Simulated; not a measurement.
# Gd3Pd3Cd3, a composed functional: a self-consistent calculation at fixed positions

Program: an electronic-structure code (development build), plane waves with its own PAW datasets. The cell is a slab in vacuum. It was generated, and needn't be a real material.

## Input

Lengths are in Å, energies in eV and positions fractional. Keys for the starting density, mixing and convergence are left out.

```yaml
crystal:
  lattice:
    - [7.721006, 0.0, 0.0]
    - [0.032615, 4.011895, 0.0]
    - [0.0, 0.0, 22.49207863]
  atoms:
    - { symbol: Gd, position: [0.051319, 0.005013, 0.62208918] }
    - { symbol: Gd, position: [0.653943, 0.006592, 0.50004314] }
    - { symbol: Gd, position: [0.044877, 0.002122, 0.37791083] }
    - { symbol: Pd, position: [0.248078, 0.002922, 0.49716301] }
    - { symbol: Pd, position: [0.751191, 0.496716, 0.39807243] }
    - { symbol: Pd, position: [0.74991, 0.522606, 0.59835319] }
    - { symbol: Cd, position: [0.380959, 0.495192, 0.4241291] }
    - { symbol: Cd, position: [0.003241, 0.511564, 0.49983958] }
    - { symbol: Cd, position: [0.38241, 0.505851, 0.57384274] }
kpoints:
  mp_grid: { grid: [3, 5, 1], shift: [0.5, 0.5, 0.0] }
magnetization:
  spin_polarized: false
scf:
  occupations: { method: fermi_dirac }
hamiltonian:
  pseudopotentials: { kind: paw }
  xc: { exchange: r2scan, correlation: pbesol }
efield:
  axis: 3
  dipole_correction: true
  amplitude: -0.081
basis:
  ecutwfc: 500
```

## Result

- Free energy: -73863.1157 eV per cell, -8207.0129 eV per atom (its zero depends on the PAW datasets)
- Energy extrapolated to zero smearing: -73862.9228 eV per cell
- Valence electrons: 168
- k-points at the start of the run: 8
- Spin: not polarised

Electrons near each atom are the smooth valence density's integral over a sphere (radii in Å: Gd 1.40, Pd 1.40, Cd 1.40). The spheres may overlap, only waves up to 11 Å⁻¹ are summed, and the values aren't ionic charges.

| Atom | Electrons |
|---|---|
| Gd 1 | 15.78 |
| Gd 2 | 15.79 |
| Gd 3 | 15.80 |
| Pd 4 | 17.38 |
| Pd 5 | 17.21 |
| Pd 6 | 17.22 |
| Cd 7 | 18.75 |
| Cd 8 | 18.81 |
| Cd 9 | 18.74 |

Long-wave Fourier components of the smooth valence density, as its integral over the cell times exp(-iG·r), in electrons:

| h k l | d, Å | Re | Im |
|---|---|---|---|
| 0 0 1 | 22.492 | -145 | -0.86 |
| 0 0 2 | 11.246 | 88.8 | 1.17 |
| 1 0 0 | 7.721 | 13.0 | -4.94 |
| 0 0 3 | 7.497 | -25.5 | -0.71 |
| 1 0 1 | 7.303 | -7.16 | 5.89 |
| 1 0 -1 | 7.303 | -7.63 | 6.16 |
| 1 0 2 | 6.365 | -4.70 | -8.49 |
| 1 0 -2 | 6.365 | -4.79 | -9.01 |
| 0 0 4 | 5.623 | -18.1 | -0.23 |
| 1 0 3 | 5.379 | 12.3 | 11.3 |
| 1 0 -3 | 5.379 | 14.2 | 12.0 |
| 1 0 4 | 4.545 | -7.84 | -12.3 |
| 1 0 -4 | 4.545 | -11.9 | -13.2 |
| 0 0 5 | 4.498 | 29.2 | 1.02 |

This state isn't known to be the ground state.
